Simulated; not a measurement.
# Cs2Al2F8, a composed functional: a self-consistent calculation at fixed positions

Program: an electronic-structure code (development build), plane waves with its own PAW datasets. The cell is a known structure type with other elements put in, at an estimated volume. It was generated, and needn't be a real material.

## Input

Lengths are in Å, energies in eV and positions fractional. Keys for the starting density, mixing and convergence are left out.

```yaml
crystal:
  lattice:
    - [5.189135, 0.0, 0.0]
    - [0.0, 5.189135, 0.0]
    - [0.0, 0.0, 6.361627]
  atoms:
    - { symbol: Cs, position: [0.0, 0.5, 0.5] }
    - { symbol: Cs, position: [0.5, 0.0, 0.5] }
    - { symbol: Al, position: [0.0, 0.0, 0.0] }
    - { symbol: Al, position: [0.5, 0.5, 0.0] }
    - { symbol: F, position: [0.237, 0.737, 0.0] }
    - { symbol: F, position: [0.263, 0.237, 0.0] }
    - { symbol: F, position: [0.763, 0.263, 0.0] }
    - { symbol: F, position: [0.737, 0.763, 0.0] }
    - { symbol: F, position: [0.0, 0.0, 0.273] }
    - { symbol: F, position: [0.5, 0.5, 0.727] }
    - { symbol: F, position: [0.0, 0.0, 0.727] }
    - { symbol: F, position: [0.5, 0.5, 0.273] }
kpoints:
  mp_grid: { grid: [4, 4, 3], shift: [0.5, 0.5, 0.0] }
magnetization:
  spin_polarized: false
scf:
  occupations: { method: fermi_dirac }
  lower_state_search: "off"
hamiltonian:
  pseudopotentials: { kind: paw }
  xc: { exchange: rpw86, correlation: pbe }
basis:
  ecutwfc: 420
```

## Result

- Free energy: -19087.8810 eV per cell, -1590.6568 eV per atom (its zero depends on the PAW datasets)
- Energy extrapolated to zero smearing: -19087.8810 eV per cell
- Valence electrons: 80
- k-points at the start of the run: 6
- Spin: not polarised

Electrons near each atom are the smooth valence density's integral over a sphere (radii in Å: Cs 1.40, Al 1.40, F 0.96). The spheres may overlap, only waves up to 11 Å⁻¹ are summed, and the values aren't ionic charges.

| Atom | Electrons |
|---|---|
| Cs 1 | 6.71 |
| Cs 2 | 6.71 |
| Al 3 | 4.78 |
| Al 4 | 4.78 |
| F 5 | 6.82 |
| F 6 | 6.82 |
| F 7 | 6.82 |
| F 8 | 6.82 |
| F 9 | 6.79 |
| F 10 | 6.79 |
| F 11 | 6.79 |
| F 12 | 6.79 |

Long-wave Fourier components of the smooth valence density, as the integral over the cell of the density times exp(-iG·r), in electrons:

| h k l | d, Å | Re | Im |
|---|---|---|---|
| 0 0 1 | 6.362 | 13.0 | 0.00 |
| 1 1 0 | 3.669 | 17.1 | 0.00 |
| 1 -1 0 | 3.669 | 17.1 | 0.00 |
| 0 0 2 | 3.181 | 8.41 | 0.00 |
| 1 1 1 | 3.179 | 4.21 | 0.00 |
| 1 1 -1 | 3.179 | 4.21 | 0.00 |
| 1 -1 1 | 3.179 | 4.21 | 0.00 |
| 1 -1 -1 | 3.179 | 4.21 | 0.00 |
| 0 2 0 | 2.595 | 4.86 | 0.00 |
| 2 0 0 | 2.595 | 4.86 | 0.00 |
| 1 1 2 | 2.404 | -21.7 | 0.00 |
| 1 1 -2 | 2.404 | -21.7 | 0.00 |
| 1 -1 2 | 2.404 | -21.7 | 0.00 |
| 1 -1 -2 | 2.404 | -21.7 | 0.00 |

This state isn't known to be the ground state.
